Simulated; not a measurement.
# PrB3Pd, a composed functional: a self-consistent calculation at fixed positions

Program: an electronic-structure code (development build), plane waves with its own PAW datasets. The cell is a known structure type with other elements put in, then strained and with its atoms displaced. It was generated, and needn't be a real material.

## Input

Lengths are in Å, energies in eV and positions fractional. Keys for the starting density, mixing and convergence are left out.

```yaml
crystal:
  lattice:
    - [0.002783, 3.904436, 0.03803]
    - [3.929364, 0.002783, -0.014371]
    - [1.984342, 1.905264, -4.92423]
  atoms:
    - { symbol: Pr, position: [0.659156, 0.63984, 0.769573] }
    - { symbol: B, position: [0.72538, 0.212172, 0.450037] }
    - { symbol: B, position: [0.266342, 0.75492, 0.508078] }
    - { symbol: Pd, position: [0.962779, 0.980736, 0.024133] }
    - { symbol: B, position: [0.330473, 0.435571, 0.231012] }
kpoints:
  mp_grid: { grid: [5, 5, 4], shift: [0.5, 0.0, 0.0] }
magnetization:
  spin_polarized: false
scf:
  occupations: { method: fermi_dirac, width: 0.0286 }
  lower_state_search: "off"
hamiltonian:
  pseudopotentials: { kind: paw }
  xc: { exchange: pbe, correlation: lda }
basis:
  ecutwfc: 420
```

## Result

- Free energy: -14499.3668 eV per cell, -2899.8734 eV per atom (its zero depends on the PAW datasets)
- Energy extrapolated to zero smearing: -14499.3590 eV per cell
- Valence electrons: 40
- k-points at the start of the run: 51
- Spin: not polarised

Electrons near each atom are the smooth valence density's integral over a sphere (radii in Å: Pr 1.40, B 1.15, Pd 1.40). The spheres may overlap, only waves up to 11 Å⁻¹ are summed, and the values aren't ionic charges.

| Atom | Electrons |
|---|---|
| Pr 1 | 10.90 |
| B 2 | 2.46 |
| B 3 | 2.54 |
| Pd 4 | 17.15 |
| B 5 | 2.44 |

Long-wave Fourier components of the smooth valence density, as its integral over the cell times exp(-iG·r), in electrons:

| h k l | d, Å | Re | Im |
|---|---|---|---|
| 0 0 1 | 4.935 | 12.0 | 4.18 |
| 0 1 1 | 3.660 | 5.24 | -3.03 |
| 1 0 0 | 3.655 | 7.79 | 7.58 |
| 0 1 0 | 3.641 | 7.51 | 6.57 |
| 1 0 1 | 3.606 | 6.24 | -1.20 |
| 1 1 1 | 2.772 | 14.4 | -0.45 |
| 1 -1 0 | 2.767 | 14.4 | 1.60 |
| 1 0 -1 | 2.540 | 13.2 | 5.85 |
| 0 1 2 | 2.532 | 13.3 | -4.68 |
| 0 1 -1 | 2.514 | 12.7 | 4.69 |
| 1 0 2 | 2.492 | 10.5 | -3.74 |
| 0 0 2 | 2.468 | 6.31 | -2.15 |
| 1 -1 -1 | 2.434 | 10.7 | -0.90 |
| 1 1 0 | 2.425 | 9.61 | 0.88 |

This state isn't known to be the ground state.
